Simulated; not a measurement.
# V2Cr4O8, PBE +U: a self-consistent calculation at fixed positions

Program: an electronic-structure code (development build), plane waves with its own PAW datasets. The cell is a known structure type with other elements put in, at an estimated volume. It was generated, and needn't be a real material.

## Input

Lengths are in Å, energies in eV and positions fractional. Keys for the starting density, mixing and convergence are left out.

```yaml
crystal:
  lattice:
    - [0.0, 4.12368096, 4.12368096]
    - [4.12368096, 0.0, 4.12368096]
    - [4.12368096, 4.12368096, 0.0]
  atoms:
    - { symbol: V, position: [0.125, 0.125, 0.125], spin: 2.0 }
    - { symbol: V, position: [0.875, 0.875, 0.875], spin: -2.0 }
    - { symbol: Cr, position: [0.5, 0.5, 0.5], spin: 3.0 }
    - { symbol: Cr, position: [0.0, 0.5, 0.5], spin: -3.0 }
    - { symbol: Cr, position: [0.5, 0.5, 0.0], spin: 3.0 }
    - { symbol: Cr, position: [0.5, 0.0, 0.5], spin: -3.0 }
    - { symbol: O, position: [0.265, 0.265, 0.265], spin: 0.0 }
    - { symbol: O, position: [0.295, 0.735, 0.735], spin: 0.0 }
    - { symbol: O, position: [0.265, 0.265, 0.705], spin: 0.0 }
    - { symbol: O, position: [0.735, 0.295, 0.735], spin: 0.0 }
    - { symbol: O, position: [0.705, 0.265, 0.265], spin: 0.0 }
    - { symbol: O, position: [0.735, 0.735, 0.735], spin: 0.0 }
    - { symbol: O, position: [0.265, 0.705, 0.265], spin: 0.0 }
    - { symbol: O, position: [0.735, 0.735, 0.295], spin: 0.0 }
kpoints:
  mp_grid: { grid: [4, 4, 4], shift: [0.0, 0.0, 0.0] }
magnetization:
  spin_polarized: true
scf:
  occupations: { method: fermi_dirac }
hamiltonian:
  pseudopotentials: { kind: paw }
  xc: pbe
  hubbard:
    projectors: all-electron-ortho-atomic
    sites:
      - { species: Cr, l: d, u_eff: 2.14 }
      - { species: V, l: d, u_eff: 5.32 }
basis:
  ecutwfc: 420
```

## Result

- Free energy: -23870.4302 eV per cell, -1705.0307 eV per atom (its zero depends on the PAW datasets)
- Energy extrapolated to zero smearing: -23870.4301 eV per cell
- Valence electrons: 130
- k-points at the start of the run: 18
- Spin: collinear
- Total spin moment of the cell: about 0.0 μB

Electrons near each atom are the smooth valence density's integral over a sphere (radii in Å: V 1.40, Cr 1.40, O 0.95). The spheres may overlap, only waves up to 11 Å⁻¹ are summed, and the values aren't ionic charges. The spin moments are the program's own, from other spheres that don't overlap.

| Atom | Electrons | Spin moment, μB |
|---|---|---|
| V 1 | 12.47 | 2.10 |
| V 2 | 12.47 | -2.10 |
| Cr 3 | 14.53 | 2.33 |
| Cr 4 | 14.53 | -2.33 |
| Cr 5 | 14.53 | 2.33 |
| Cr 6 | 14.53 | -2.33 |
| O 7 | 5.86 | -0.01 |
| O 8 | 5.86 | 0.01 |
| O 9 | 5.86 | -0.01 |
| O 10 | 5.86 | 0.01 |
| O 11 | 5.85 | -0.01 |
| O 12 | 5.85 | 0.01 |
| O 13 | 5.85 | -0.01 |
| O 14 | 5.85 | 0.01 |

Long-wave Fourier components of the smooth valence density, as its integral over the cell times exp(-iG·r), in electrons:

| h k l | d, Å | Re | Im |
|---|---|---|---|
| 0 0 1 | 4.762 | -14.3 | -0.03 |
| 0 1 0 | 4.762 | -14.3 | 0.03 |
| 1 0 0 | 4.762 | -14.3 | 0.03 |
| 1 1 1 | 4.762 | 14.3 | -0.03 |
| 0 1 -1 | 2.916 | 17.6 | 0.09 |
| 1 0 -1 | 2.916 | 17.6 | 0.09 |
| 1 1 2 | 2.916 | -17.7 | 0.00 |
| 1 -1 0 | 2.916 | 17.7 | 0.00 |
| 1 2 1 | 2.916 | -17.6 | -0.09 |
| 2 1 1 | 2.916 | -17.6 | -0.09 |
| 0 1 2 | 2.487 | -25.1 | 0.06 |
| 0 2 1 | 2.487 | -25.1 | -0.06 |
| 1 0 2 | 2.487 | -25.1 | 0.06 |
| 1 1 -1 | 2.487 | 25.1 | 0.05 |

This state isn't known to be the ground state.
